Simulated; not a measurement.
# CI4, a composed functional: a self-consistent calculation at fixed positions

Program: an electronic-structure code (development build), plane waves with its own PAW datasets. The system is an isolated atom, molecule or cluster in a periodic box.

## Input

Lengths are in Å, energies in eV and positions fractional. Keys for the starting density, mixing and convergence are left out.

```yaml
crystal:
  lattice:
    - [12.822917, 0.0, 0.0]
    - [0.0, 12.761605, 0.0]
    - [0.0, 0.0, 12.344318]
  atoms:
    - { symbol: C, position: [0.506532669, 0.49625919, 0.504452275] }
    - { symbol: I, position: [0.47889653, 0.633541813, 0.42969029] }
    - { symbol: I, position: [0.541573678, 0.366458187, 0.378845942] }
    - { symbol: I, position: [0.635294025, 0.499852876, 0.621154058] }
    - { symbol: I, position: [0.364705975, 0.441179873, 0.596850286] }
kpoints:
  mp_grid: { grid: [1, 1, 1], shift: [0.0, 0.0, 0.0] }
magnetization:
  spin_polarized: false
scf:
  occupations: { method: fermi_dirac }
  lower_state_search: "off"
hamiltonian:
  pseudopotentials: { kind: paw }
  xc: { exchange: b88, correlation: pbe }
basis:
  ecutwfc: 420
```

## Result

- Free energy: -30388.2260 eV per cell, -6077.6452 eV per atom (its zero depends on the PAW datasets)
- Energy extrapolated to zero smearing: -30388.2255 eV per cell
- Valence electrons: 72
- k-points at the start of the run: 1
- Spin: not polarised

Electrons near each atom are the smooth valence density's integral over a sphere (radii in Å: C 1.06, I 1.40). The spheres may overlap, only waves up to 11 Å⁻¹ are summed, and the values aren't ionic charges.

| Atom | Electrons |
|---|---|
| C 1 | 3.64 |
| I 2 | 15.21 |
| I 3 | 15.04 |
| I 4 | 15.09 |
| I 5 | 15.06 |

Long-wave Fourier components of the smooth valence density, as its integral over the cell times exp(-iG·r), in electrons:

| h k l | d, Å | Re | Im |
|---|---|---|---|
| 1 0 0 | 12.823 | -57.7 | 2.22 |
| 0 1 0 | 12.762 | -57.6 | -6.09 |
| 0 0 1 | 12.344 | -55.8 | 2.48 |
| 1 1 0 | 9.045 | 45.1 | 1.38 |
| 1 -1 0 | 9.045 | 44.5 | -5.93 |
| 1 0 1 | 8.893 | 45.6 | 3.77 |
| 1 0 -1 | 8.893 | 44.5 | -3.97 |
| 0 1 1 | 8.873 | 44.7 | -4.81 |
| 0 1 -1 | 8.873 | 44.4 | 10.3 |
| 1 1 1 | 7.296 | -33.8 | -4.21 |
| 1 1 -1 | 7.296 | -36.2 | 3.12 |
| 1 -1 1 | 7.296 | -35.0 | 7.57 |
| 1 -1 -1 | 7.296 | -34.7 | -5.00 |
| 2 0 0 | 6.412 | 26.8 | -3.79 |

This state isn't known to be the ground state.
